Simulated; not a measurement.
# CeOHF3, HSE06: a self-consistent calculation at fixed positions

Program: an electronic-structure code (development build), plane waves with its own PAW datasets. The system is an isolated atom, molecule or cluster in a periodic box.

## Input

Lengths are in Å, energies in eV and positions fractional. Keys for the starting density, mixing and convergence are left out.

```yaml
crystal:
  lattice:
    - [13.152366, 0.0, 0.0]
    - [0.0, 11.979594, 0.0]
    - [0.0, 0.0, 12.378147]
  atoms:
    - { symbol: Ce, position: [0.531490466, 0.486858086, 0.505465475] }
    - { symbol: O, position: [0.38174223, 0.641256382, 0.489141729] }
    - { symbol: H, position: [0.326755121, 0.619844989, 0.443801345] }
    - { symbol: F, position: [0.610871498, 0.580968891, 0.347192758] }
    - { symbol: F, position: [0.673244879, 0.358743618, 0.510930269] }
    - { symbol: F, position: [0.460643218, 0.410130753, 0.652807242] }
kpoints:
  mp_grid: { grid: [1, 1, 1], shift: [0, 0, 0] }
magnetization:
  spin_polarized: false
scf:
  occupations: { method: fermi_dirac }
hamiltonian:
  pseudopotentials: { kind: paw }
  xc: hse06
basis:
  ecutwfc: 420
```

## Result

- Free energy: -9586.2872 eV per cell, -1597.7145 eV per atom (its zero depends on the PAW datasets)
- Valence electrons: 40
- k-points at the start of the run: 1
- Spin: not polarised

Electrons near each atom are the smooth valence density's integral over a sphere (radii in Å: Ce 1.40, O 0.95, H 0.66, F 0.96). The spheres may overlap, only waves up to 11 Å⁻¹ are summed, and the values aren't ionic charges.

| Atom | Electrons |
|---|---|
| Ce 1 | 8.89 |
| O 2 | 5.69 |
| H 3 | 1.10 |
| F 4 | 6.60 |
| F 5 | 6.61 |
| F 6 | 6.64 |

Long-wave Fourier components of the smooth valence density, as its integral over the cell times exp(-iG·r), in electrons:

| h k l | d, Å | Re | Im |
|---|---|---|---|
| 1 0 0 | 13.152 | -30.9 | 6.37 |
| 0 0 1 | 12.378 | -32.6 | 0.10 |
| 0 1 0 | 11.980 | -31.5 | -1.32 |
| 1 0 1 | 9.014 | 28.9 | -6.27 |
| 1 0 -1 | 9.014 | 20.3 | -3.76 |
| 1 1 0 | 8.857 | 30.8 | -4.75 |
| 1 -1 0 | 8.857 | 19.4 | -5.77 |
| 0 1 1 | 8.608 | 32.2 | 1.21 |
| 0 1 -1 | 8.608 | 18.3 | 1.16 |
| 1 1 1 | 7.203 | -36.2 | 6.03 |
| 1 1 -1 | 7.203 | -17.1 | 1.93 |
| 1 -1 1 | 7.203 | -11.1 | 4.09 |
| 1 -1 -1 | 7.203 | -14.9 | 4.23 |
| 2 0 0 | 6.576 | 11.5 | -6.00 |

This state isn't known to be the ground state.
